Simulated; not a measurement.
# F6PtMn, r2SCAN +U: a self-consistent calculation at fixed positions

Program: an electronic-structure code (development build), plane waves with its own PAW datasets. The cell matches entry 1536610 of the Crystallography Open Database, at 1.048 times its volume per atom.

## Input

Lengths are in Å, energies in eV and positions fractional. Keys for the starting density, mixing and convergence are left out.

```yaml
crystal:
  lattice:
    - [2.58515624, 1.49254427, 4.81817256]
    - [-2.58515624, 1.49254427, 4.81817256]
    - [0.0, -2.98507839, 4.81817256]
  atoms:
    - { symbol: F, position: [0.239, 0.649, 0.872] }
    - { symbol: F, position: [0.872, 0.239, 0.649] }
    - { symbol: F, position: [0.649, 0.872, 0.239] }
    - { symbol: F, position: [0.761, 0.351, 0.128] }
    - { symbol: F, position: [0.128, 0.761, 0.351] }
    - { symbol: F, position: [0.351, 0.128, 0.761] }
    - { symbol: Pt, position: [0.0, 0.0, 0.0] }
    - { symbol: Mn, position: [0.5, 0.5, 0.5] }
kpoints:
  mp_grid: { grid: [4, 4, 4], shift: [0.5, 0.5, 0.5] }
magnetization:
  spin_polarized: true
scf:
  occupations: { method: gaussian, width: 0.0899 }
hamiltonian:
  pseudopotentials: { kind: paw }
  xc: r2scan
  hubbard:
    projectors: all-electron-ortho-atomic
    sites: [{ species: Mn, l: d, u_eff: 1.62 }]
basis:
  ecutwfc: 500
```

## Result

- Free energy: -21298.3933 eV per cell, -2662.2992 eV per atom (its zero depends on the PAW datasets)
- Energy extrapolated to zero smearing: -21298.3933 eV per cell
- Valence electrons: 75
- k-points at the start of the run: 12
- Spin: collinear
- Total spin moment of the cell: about 5.0 μB

Electrons near each atom are the smooth valence density's integral over a sphere (radii in Å: F 0.96, Pt 1.40, Mn 1.40). The spheres may overlap, only waves up to 11 Å⁻¹ are summed, and the values aren't ionic charges. The spin moments are the program's own, from other spheres that don't overlap.

| Atom | Electrons | Spin moment, μB |
|---|---|---|
| F 1 | 6.77 | 0.02 |
| F 2 | 6.77 | 0.02 |
| F 3 | 6.77 | 0.02 |
| F 4 | 6.77 | 0.02 |
| F 5 | 6.77 | 0.02 |
| F 6 | 6.77 | 0.02 |
| Pt 7 | 17.65 | 0.09 |
| Mn 8 | 14.10 | 4.19 |

Eigenvalues of the Hubbard occupation matrices (spin up; spin down):

- Mn 8 3d: 0.96 0.96 1.00 1.00 1.00; 0.02 0.02 0.03 0.07 0.07

Long-wave Fourier components of the smooth valence density, as its integral over the cell times exp(-iG·r), in electrons:

| h k l | d, Å | Re | Im |
|---|---|---|---|
| 1 1 1 | 4.818 | 4.14 | 0.00 |
| 0 0 1 | 4.277 | 3.53 | 0.00 |
| 0 1 0 | 4.277 | 3.53 | 0.00 |
| 1 0 0 | 4.277 | 3.53 | 0.00 |
| 0 1 1 | 3.806 | 30.4 | 0.00 |
| 1 0 1 | 3.806 | 30.4 | 0.00 |
| 1 1 0 | 3.806 | 30.4 | 0.00 |
| 1 1 2 | 2.812 | 14.4 | 0.00 |
| 1 2 1 | 2.812 | 14.4 | 0.00 |
| 2 1 1 | 2.812 | 14.4 | 0.00 |
| 0 1 -1 | 2.585 | 5.11 | 0.00 |
| 1 0 -1 | 2.585 | 5.11 | 0.00 |
| 1 -1 0 | 2.585 | 5.11 | 0.00 |
| 1 2 2 | 2.429 | -1.46 | 0.00 |

This state isn't known to be the ground state.
